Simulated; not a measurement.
# Al12P11Si, PBE: a self-consistent calculation at fixed positions

Program: an electronic-structure code (development build), plane waves with its own PAW datasets. The cell is a crystal's, with a point defect. It was generated, and needn't be a real material.

## Input

Lengths are in Å, energies in eV and positions fractional. Keys for the starting density, mixing and convergence are left out.

```yaml
crystal:
  lattice:
    - [0.0, 5.52243719, 5.52243719]
    - [5.52243719, 0.0, 5.52243719]
    - [8.28365579, 8.28365579, 0.0]
  atoms:
    - { symbol: Al, position: [0.0, 0.0, 0.0] }
    - { symbol: Al, position: [0.0, 0.0, 0.333333333] }
    - { symbol: Al, position: [0.0, 0.0, 0.666666667] }
    - { symbol: Al, position: [0.0, 0.5, 0.0] }
    - { symbol: Al, position: [0.0, 0.5, 0.333333333] }
    - { symbol: Al, position: [0.0, 0.5, 0.666666667] }
    - { symbol: Al, position: [0.5, 0.0, 0.0] }
    - { symbol: Al, position: [0.5, 0.0, 0.333333333] }
    - { symbol: Al, position: [0.5, 0.0, 0.666666667] }
    - { symbol: Al, position: [0.5, 0.5, 0.0] }
    - { symbol: Al, position: [0.5, 0.5, 0.333333333] }
    - { symbol: Al, position: [0.5, 0.5, 0.666666667] }
    - { symbol: P, position: [0.125, 0.125, 0.083333333] }
    - { symbol: P, position: [0.125, 0.125, 0.416666667] }
    - { symbol: P, position: [0.125, 0.125, 0.75] }
    - { symbol: P, position: [0.125, 0.625, 0.083333333] }
    - { symbol: P, position: [0.125, 0.625, 0.416666667] }
    - { symbol: P, position: [0.125, 0.625, 0.75] }
    - { symbol: P, position: [0.625, 0.125, 0.083333333] }
    - { symbol: P, position: [0.625, 0.125, 0.416666667] }
    - { symbol: P, position: [0.625, 0.125, 0.75] }
    - { symbol: P, position: [0.625, 0.625, 0.083333333] }
    - { symbol: P, position: [0.625, 0.625, 0.416666667] }
    - { symbol: Si, position: [0.625, 0.625, 0.75], spin: 1.0 }
kpoints:
  mp_grid: { grid: [3, 3, 2], shift: [0.0, 0.0, 0.0] }
magnetization:
  spin_polarized: true
scf:
  occupations: { method: fermi_dirac }
hamiltonian:
  pseudopotentials: { kind: paw }
  xc: pbe
basis:
  ecutwfc: 420
```

## Result

- Free energy: -15410.7943 eV per cell, -642.1164 eV per atom (its zero depends on the PAW datasets)
- Energy extrapolated to zero smearing: -15410.7112 eV per cell
- Valence electrons: 95
- k-points at the start of the run: 8
- Spin: collinear, with every site's spin moment under 0.01 μB

Electrons near each atom are the smooth valence density's integral over a sphere (radii in Å: Al 1.40, P 1.39, Si 1.40). The spheres may overlap, only waves up to 11 Å⁻¹ are summed, and the values aren't ionic charges.

| Atom | Electrons |
|---|---|
| Al 1 | 2.25 |
| Al 2 | 2.25 |
| Al 3 | 2.25 |
| Al 4 | 2.25 |
| Al 5 | 2.25 |
| Al 6 | 2.28 |
| Al 7 | 2.25 |
| Al 8 | 2.25 |
| Al 9 | 2.28 |
| Al 10 | 2.29 |
| Al 11 | 2.25 |
| Al 12 | 2.28 |
| P 13 | 4.72 |
| P 14 | 4.72 |
| P 15 | 4.70 |
| P 16 | 4.72 |
| P 17 | 4.72 |
| P 18 | 4.70 |
| P 19 | 4.72 |
| P 20 | 4.72 |
| P 21 | 4.70 |
| P 22 | 4.71 |
| P 23 | 4.71 |
| Si 24 | 3.54 |

Long-wave Fourier components of the smooth valence density, as its integral over the cell times exp(-iG·r), in electrons:

| h k l | d, Å | Re | Im |
|---|---|---|---|
| 0 0 1 | 9.565 | 0.00 | -0.95 |
| 1 1 1 | 6.764 | -0.90 | 0.00 |
| 0 1 1 | 6.377 | 0.64 | 0.64 |
| 1 0 1 | 6.377 | 0.64 | 0.64 |
| 0 1 0 | 6.377 | 0.62 | -0.63 |
| 1 0 0 | 6.377 | 0.62 | -0.63 |
| 1 1 2 | 5.522 | 0.02 | -0.87 |
| 1 1 0 | 5.522 | 0.00 | 0.88 |
| 0 0 2 | 4.783 | 0.89 | -0.02 |
| 0 1 2 | 4.640 | -0.61 | 0.60 |
| 1 0 2 | 4.640 | -0.61 | 0.60 |
| 0 1 -1 | 4.640 | -0.62 | -0.60 |
| 1 0 -1 | 4.640 | -0.62 | -0.60 |
| 1 1 3 | 3.905 | 0.84 | 0.00 |

This state isn't known to be the ground state.
